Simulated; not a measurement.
# Ba2Cu3Br2O4, a composed functional: a self-consistent calculation at fixed positions

Program: an electronic-structure code (development build), plane waves with its own PAW datasets. The cell is a slab in vacuum. It was generated, and needn't be a real material.

## Input

Lengths are in Å, energies in eV and positions fractional. Keys for the starting density, mixing and convergence are left out.

```yaml
crystal:
  lattice:
    - [8.642869, 0.0, 0.0]
    - [-2.153917, 5.199287, 0.0]
    - [0.0, 0.0, 14.310259]
  atoms:
    - { symbol: Ba, position: [0.382402, 0.6757, 0.171129] }
    - { symbol: Ba, position: [0.905786, 0.431638, 0.268549] }
    - { symbol: Cu, position: [0.02356, 0.515938, 0.043064] }
    - { symbol: Cu, position: [0.144113, 0.0503, 0.221277] }
    - { symbol: Cu, position: [0.031852, 0.010438, 0.041227] }
    - { symbol: Br, position: [0.590872, 0.279225, 0.131897] }
    - { symbol: Br, position: [0.711953, 0.829792, 0.301418] }
    - { symbol: O, position: [0.08885, 0.274445, 0.133919] }
    - { symbol: O, position: [0.203692, 0.325096, 0.305707] }
    - { symbol: O, position: [0.201644, 0.82056, 0.304001] }
    - { symbol: O, position: [0.085675, 0.778671, 0.131447] }
kpoints:
  mp_grid: { grid: [3, 4, 1], shift: [0.0, 0.5, 0.0] }
magnetization:
  spin_polarized: false
scf:
  occupations: { method: fermi_dirac }
  lower_state_search: "off"
hamiltonian:
  pseudopotentials: { kind: paw }
  xc:
    exchange: { pbe: { weight: 1.0, kappa: 1.274, mu: 0.2439 } }
    correlation: { pbe: { weight: 1.0, beta: 0.0869 } }
basis:
  ecutwfc: 420
```

## Result

- Free energy: -39729.3866 eV per cell, -3611.7624 eV per atom (its zero depends on the PAW datasets)
- Energy extrapolated to zero smearing: -39729.2621 eV per cell
- Valence electrons: 115
- k-points at the start of the run: 6
- Spin: not polarised

Electrons near each atom are the smooth valence density's integral over a sphere (radii in Å: Ba 1.40, Cu 1.40, Br 1.40, O 0.95). The spheres may overlap, only waves up to 11 Å⁻¹ are summed, and the values aren't ionic charges.

| Atom | Electrons |
|---|---|
| Ba 1 | 7.35 |
| Ba 2 | 7.36 |
| Cu 3 | 18.46 |
| Cu 4 | 19.13 |
| Cu 5 | 18.48 |
| Br 6 | 6.13 |
| Br 7 | 6.13 |
| O 8 | 5.62 |
| O 9 | 5.43 |
| O 10 | 5.43 |
| O 11 | 5.65 |

Long-wave Fourier components of the smooth valence density, as its integral over the cell times exp(-iG·r), in electrons:

| h k l | d, Å | Re | Im |
|---|---|---|---|
| 0 0 1 | 14.310 | 49.0 | -77.3 |
| 1 0 0 | 7.985 | 54.0 | -29.3 |
| 0 0 2 | 7.155 | -13.3 | -35.7 |
| 1 0 1 | 6.973 | 12.3 | -38.0 |
| 1 0 -1 | 6.973 | 57.5 | 15.5 |
| 1 -1 0 | 5.404 | 7.82 | -7.06 |
| 1 0 2 | 5.329 | 3.04 | -8.55 |
| 1 0 -2 | 5.329 | 26.0 | 29.6 |
| 0 1 0 | 5.199 | 8.96 | -2.10 |
| 1 -1 1 | 5.056 | -5.60 | -12.9 |
| 1 -1 -1 | 5.056 | 5.12 | 3.40 |
| 0 1 1 | 4.887 | -1.11 | -11.4 |
| 0 1 -1 | 4.887 | 2.97 | 6.73 |
| 0 0 3 | 4.770 | 11.6 | -4.61 |

This state isn't known to be the ground state.
